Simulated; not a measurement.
# Cu2KNa2O2Zn2Au, r2SCAN: a self-consistent calculation at fixed positions

Program: an electronic-structure code (development build), plane waves with its own PAW datasets. The cell is a stack of two films. It was generated, and needn't be a real material.

## Input

Lengths are in Å, energies in eV and positions fractional. Keys for the starting density, mixing and convergence are left out.

```yaml
crystal:
  lattice:
    - [4.373659, 0.002603, -0.00413]
    - [-0.002603, -4.369878, -0.000557]
    - [-0.009009, 0.001215, 9.505672]
  atoms:
    - { symbol: Cu, position: [0.041554, 0.81408, 0.492811] }
    - { symbol: K, position: [0.542398, 0.310605, 0.386088] }
    - { symbol: Na, position: [0.531073, 0.811793, 0.180081] }
    - { symbol: Na, position: [0.028399, 0.301709, 0.173271] }
    - { symbol: O, position: [0.516793, 0.342131, 0.09886] }
    - { symbol: O, position: [0.016103, 0.792205, 0.281656] }
    - { symbol: Zn, position: [0.239423, 0.005126, 0.873341] }
    - { symbol: Zn, position: [0.728776, 0.528589, 0.855822] }
    - { symbol: Au, position: [0.720321, 0.00256, 0.688403] }
    - { symbol: Cu, position: [0.217615, 0.508271, 0.693852] }
kpoints:
  mp_grid: { grid: [4, 4, 2], shift: [0.5, 0.0, 0.0] }
magnetization:
  spin_polarized: false
scf:
  occupations: { method: cold, width: 0.0502 }
  lower_state_search: "off"
hamiltonian:
  pseudopotentials: { kind: paw }
  xc: r2scan
basis:
  ecutwfc: 500
```

## Result

- Free energy: -38733.0559 eV per cell, -3873.3056 eV per atom (its zero depends on the PAW datasets)
- Energy extrapolated to zero smearing: -38733.0569 eV per cell
- Valence electrons: 120
- k-points at the start of the run: 16
- Spin: not polarised

Electrons near each atom are the smooth valence density's integral over a sphere (radii in Å: Cu 1.40, K 1.40, Na 1.40, O 0.95, Zn 1.40, Au 1.40). The spheres may overlap, only waves up to 11 Å⁻¹ are summed, and the values aren't ionic charges.

| Atom | Electrons |
|---|---|
| Cu 1 | 18.52 |
| K 2 | 7.88 |
| Na 3 | 8.47 |
| Na 4 | 8.43 |
| O 5 | 5.54 |
| O 6 | 5.57 |
| Zn 7 | 10.92 |
| Zn 8 | 11.01 |
| Au 9 | 17.83 |
| Cu 10 | 18.26 |

Long-wave Fourier components of the smooth valence density, as its integral over the cell times exp(-iG·r), in electrons:

| h k l | d, Å | Re | Im |
|---|---|---|---|
| 0 0 1 | 9.506 | -11.4 | 20.2 |
| 0 0 2 | 4.753 | -21.6 | -9.15 |
| 1 0 0 | 4.374 | 9.64 | -3.98 |
| 0 1 0 | 4.370 | 1.49 | 11.8 |
| 1 0 -1 | 3.976 | -18.7 | 1.44 |
| 0 1 -1 | 3.971 | -3.67 | -13.5 |
| 1 0 1 | 3.970 | -14.6 | 4.15 |
| 0 1 1 | 3.970 | -8.55 | -16.2 |
| 1 0 -2 | 3.221 | 8.82 | -3.90 |
| 0 1 -2 | 3.217 | 10.8 | 3.57 |
| 0 1 2 | 3.216 | 4.32 | 9.05 |
| 1 0 2 | 3.215 | 6.77 | -1.33 |
| 0 0 3 | 3.169 | -14.1 | -7.17 |
| 1 -1 0 | 3.093 | 0.53 | -5.74 |

This state isn't known to be the ground state.
